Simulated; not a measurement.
# Sr6Hg3N6, PBE: a self-consistent calculation at fixed positions

Program: an electronic-structure code (development build), plane waves with its own PAW datasets. The cell is a slab in vacuum. It was generated, and needn't be a real material.

## Input

Lengths are in Å, energies in eV and positions fractional. Keys for the starting density, mixing and convergence are left out.

```yaml
crystal:
  lattice:
    - [5.674579, 0.0, 0.0]
    - [-2.912356, 8.852883, 0.0]
    - [0.0, 0.0, 16.7952]
  atoms:
    - { symbol: Sr, position: [0.668946, 0.141119, 0.108998] }
    - { symbol: Sr, position: [0.054432, 0.934395, 0.227615] }
    - { symbol: Sr, position: [0.455687, 0.730495, 0.356295] }
    - { symbol: Sr, position: [0.854673, 0.572072, 0.068423] }
    - { symbol: Sr, position: [0.258294, 0.347743, 0.194078] }
    - { symbol: Sr, position: [0.665904, 0.144381, 0.328532] }
    - { symbol: Hg, position: [0.064589, 0.963815, 0.01997] }
    - { symbol: Hg, position: [0.472654, 0.750542, 0.149944] }
    - { symbol: Hg, position: [0.862344, 0.539299, 0.279426] }
    - { symbol: "N", position: [0.367454, 0.585798, 0.072385] }
    - { symbol: "N", position: [0.787429, 0.367438, 0.198099] }
    - { symbol: "N", position: [0.165026, 0.162752, 0.329889] }
    - { symbol: "N", position: [0.170032, 0.129864, 0.097354] }
    - { symbol: "N", position: [0.566092, 0.9299, 0.226003] }
    - { symbol: "N", position: [0.944249, 0.718945, 0.349115] }
kpoints:
  mp_grid: { grid: [4, 2, 1], shift: [0.5, 0.0, 0.0] }
magnetization:
  spin_polarized: false
scf:
  occupations: { method: methfessel_paxton, width: 0.0433 }
  lower_state_search: "off"
hamiltonian:
  pseudopotentials: { kind: paw }
  xc: pbe
basis:
  ecutwfc: 420
```

## Result

- Free energy: -65007.0822 eV per cell, -4333.8055 eV per atom (its zero depends on the PAW datasets)
- Energy extrapolated to zero smearing: -65007.0800 eV per cell
- Valence electrons: 150
- k-points at the start of the run: 4
- Spin: not polarised

Electrons near each atom are the smooth valence density's integral over a sphere (radii in Å: Sr 1.40, Hg 1.40, N 1.02). The spheres may overlap, only waves up to 11 Å⁻¹ are summed, and the values aren't ionic charges.

| Atom | Electrons |
|---|---|
| Sr 1 | 8.06 |
| Sr 2 | 8.07 |
| Sr 3 | 7.96 |
| Sr 4 | 7.97 |
| Sr 5 | 8.06 |
| Sr 6 | 8.02 |
| Hg 7 | 18.73 |
| Hg 8 | 18.97 |
| Hg 9 | 18.93 |
| N 10 | 4.62 |
| N 11 | 4.70 |
| N 12 | 4.42 |
| N 13 | 4.70 |
| N 14 | 4.72 |
| N 15 | 4.63 |

Long-wave Fourier components of the smooth valence density, as its integral over the cell times exp(-iG·r), in electrons:

| h k l | d, Å | Re | Im |
|---|---|---|---|
| 0 0 1 | 16.795 | 43.5 | -106 |
| 0 1 0 | 8.853 | 7.21 | 20.7 |
| 0 0 2 | 8.398 | -27.9 | -27.2 |
| 0 1 1 | 7.832 | 26.5 | 11.6 |
| 0 1 -1 | 7.832 | 1.39 | 1.06 |
| 0 1 2 | 6.093 | 21.9 | -2.85 |
| 0 1 -2 | 6.093 | 15.7 | 4.79 |
| 0 0 3 | 5.598 | 15.0 | -5.98 |
| 1 -1 0 | 5.417 | 1.87 | -7.53 |
| 1 0 0 | 5.390 | 9.71 | 6.15 |
| 1 -1 1 | 5.155 | 12.3 | 7.43 |
| 1 -1 -1 | 5.155 | 14.1 | -9.38 |
| 1 0 1 | 5.133 | 16.9 | -8.10 |
| 1 0 -1 | 5.133 | -4.20 | -9.77 |

This state isn't known to be the ground state.
